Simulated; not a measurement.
# Ag7CdS4, a composed functional: a self-consistent calculation at fixed positions

Program: an electronic-structure code (development build), plane waves with its own PAW datasets. The cell is a crystal's, with a point defect. It was generated, and needn't be a real material.

## Input

Lengths are in Å, energies in eV and positions fractional. Keys for the starting density, mixing and convergence are left out.

```yaml
crystal:
  lattice:
    - [4.114174, 0.000473, 0.000698]
    - [0.000664, 5.783482, -0.0068]
    - [-0.53237, -0.009462, 7.982015]
  atoms:
    - { symbol: Ag, position: [0.730809, 0.027429, 0.331489] }
    - { symbol: Ag, position: [0.744407, 0.471843, 0.199087] }
    - { symbol: Ag, position: [0.208107, 0.94957, 0.69869] }
    - { symbol: Ag, position: [0.227914, 0.457036, 0.805089] }
    - { symbol: Cd, position: [0.202461, 0.280552, 0.406725] }
    - { symbol: Ag, position: [0.195529, 0.802527, 0.092562] }
    - { symbol: Ag, position: [0.735352, 0.733428, 0.600491] }
    - { symbol: Ag, position: [0.718377, 0.197251, 0.921844] }
    - { symbol: S, position: [0.165184, 0.280221, 0.079743] }
    - { symbol: S, position: [0.277123, 0.761701, 0.40013] }
    - { symbol: S, position: [0.735923, 0.738319, 0.877685] }
    - { symbol: S, position: [0.734938, 0.228374, 0.633249] }
kpoints:
  mp_grid: { grid: [5, 3, 3], shift: [0.0, 0.5, 0.0] }
magnetization:
  spin_polarized: false
scf:
  occupations: { method: fermi_dirac, width: 0.0264 }
  lower_state_search: "off"
hamiltonian:
  pseudopotentials: { kind: paw }
  xc:
    exchange: { pbe: { weight: 1.0, kappa: 0.805, mu: 0.273 } }
    correlation: { pbe: { weight: 1.0, beta: 0.0725 } }
total_charge: -2
basis:
  ecutwfc: 420
```

## Result

- Free energy: -65304.4621 eV per cell, -5442.0385 eV per atom (its zero depends on the PAW datasets)
- Energy extrapolated to zero smearing: -65304.4547 eV per cell
- Valence electrons: 179
- k-points at the start of the run: 23
- Spin: not polarised

Electrons near each atom are the smooth valence density's integral over a sphere (radii in Å: Ag 1.40, Cd 1.40, S 1.32). The spheres may overlap, only waves up to 11 Å⁻¹ are summed, and the values aren't ionic charges.

| Atom | Electrons |
|---|---|
| Ag 1 | 18.41 |
| Ag 2 | 18.37 |
| Ag 3 | 18.40 |
| Ag 4 | 18.32 |
| Cd 5 | 19.07 |
| Ag 6 | 18.22 |
| Ag 7 | 18.63 |
| Ag 8 | 18.62 |
| S 9 | 5.83 |
| S 10 | 5.60 |
| S 11 | 5.69 |
| S 12 | 5.64 |

Long-wave Fourier components of the smooth valence density, as its integral over the cell times exp(-iG·r), in electrons:

| h k l | d, Å | Re | Im |
|---|---|---|---|
| 0 0 1 | 7.982 | -1.48 | 1.94 |
| 0 1 0 | 5.784 | 5.31 | -5.69 |
| 0 1 -1 | 4.689 | -3.13 | -5.43 |
| 0 1 1 | 4.678 | -19.4 | -1.58 |
| 1 0 0 | 4.105 | 9.67 | 1.56 |
| 0 0 2 | 3.991 | -15.3 | 3.85 |
| 1 0 -1 | 3.753 | -12.4 | -0.12 |
| 1 0 1 | 3.556 | 14.4 | -1.74 |
| 1 1 0 | 3.348 | 3.38 | 2.66 |
| 1 -1 0 | 3.347 | -3.41 | 1.95 |
| 0 1 -2 | 3.288 | -35.9 | -2.83 |
| 0 1 2 | 3.281 | 47.6 | 0.63 |
| 1 1 -1 | 3.150 | 35.7 | 8.65 |
| 1 -1 -1 | 3.147 | -28.6 | -17.9 |

This state isn't known to be the ground state.
